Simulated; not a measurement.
# Nb2S2, PBE: a self-consistent calculation at fixed positions

Program: an electronic-structure code (development build), plane waves with its own PAW datasets. The cell matches entry 1539266 of the Crystallography Open Database, at 0.982 times its volume per atom.

## Input

Lengths are in Å, energies in eV and positions fractional. Keys for the starting density, mixing and convergence are left out.

```yaml
crystal:
  lattice:
    - [3.29980923, 0.0, 0.0]
    - [-1.64990461, 2.8577143, 0.0]
    - [0.0, 0.0, 6.42071313]
  atoms:
    - { symbol: Nb, position: [0.0, 0.0, 0.0] }
    - { symbol: Nb, position: [0.0, 0.0, 0.5] }
    - { symbol: S, position: [0.3333, 0.6667, 0.25] }
    - { symbol: S, position: [0.6666, 0.3333, 0.75] }
kpoints:
  mp_grid: { grid: [6, 6, 3], shift: [0.0, 0.0, 0.5] }
magnetization:
  spin_polarized: false
scf:
  occupations: { method: fermi_dirac }
  lower_state_search: "off"
hamiltonian:
  pseudopotentials: { kind: paw }
  xc: pbe
basis:
  ecutwfc: 420
```

## Result

- Free energy: -10912.5007 eV per cell, -2728.1252 eV per atom (its zero depends on the PAW datasets)
- Energy extrapolated to zero smearing: -10912.4705 eV per cell
- Valence electrons: 38
- k-points at the start of the run: 26
- Spin: not polarised

Electrons near each atom are the smooth valence density's integral over a sphere (radii in Å: Nb 1.40, S 1.32). The spheres may overlap, only waves up to 11 Å⁻¹ are summed, and the values aren't ionic charges.

| Atom | Electrons |
|---|---|
| Nb 1 | 11.62 |
| Nb 2 | 11.62 |
| S 3 | 5.83 |
| S 4 | 5.83 |

Long-wave Fourier components of the smooth valence density, as its integral over the cell times exp(-iG·r), in electrons:

| h k l | d, Å | Re | Im |
|---|---|---|---|
| 0 0 2 | 3.210 | 8.82 | 0.00 |
| 1 0 0 | 2.858 | 10.4 | 0.00 |
| 1 -1 0 | 2.858 | 10.4 | 0.00 |
| 0 1 0 | 2.858 | 10.4 | 0.00 |
| 1 0 1 | 2.611 | -3.40 | 0.00 |
| 1 0 -1 | 2.611 | 3.40 | 0.00 |
| 1 -1 1 | 2.611 | 3.40 | 0.00 |
| 1 -1 -1 | 2.611 | -3.40 | 0.00 |
| 0 1 1 | 2.611 | 3.40 | 0.00 |
| 0 1 -1 | 2.611 | -3.40 | 0.00 |
| 1 0 2 | 2.135 | 9.45 | 0.00 |
| 1 0 -2 | 2.135 | 9.45 | 0.00 |
| 1 -1 2 | 2.135 | 9.45 | 0.00 |
| 1 -1 -2 | 2.135 | 9.45 | 0.00 |

This state isn't known to be the ground state.
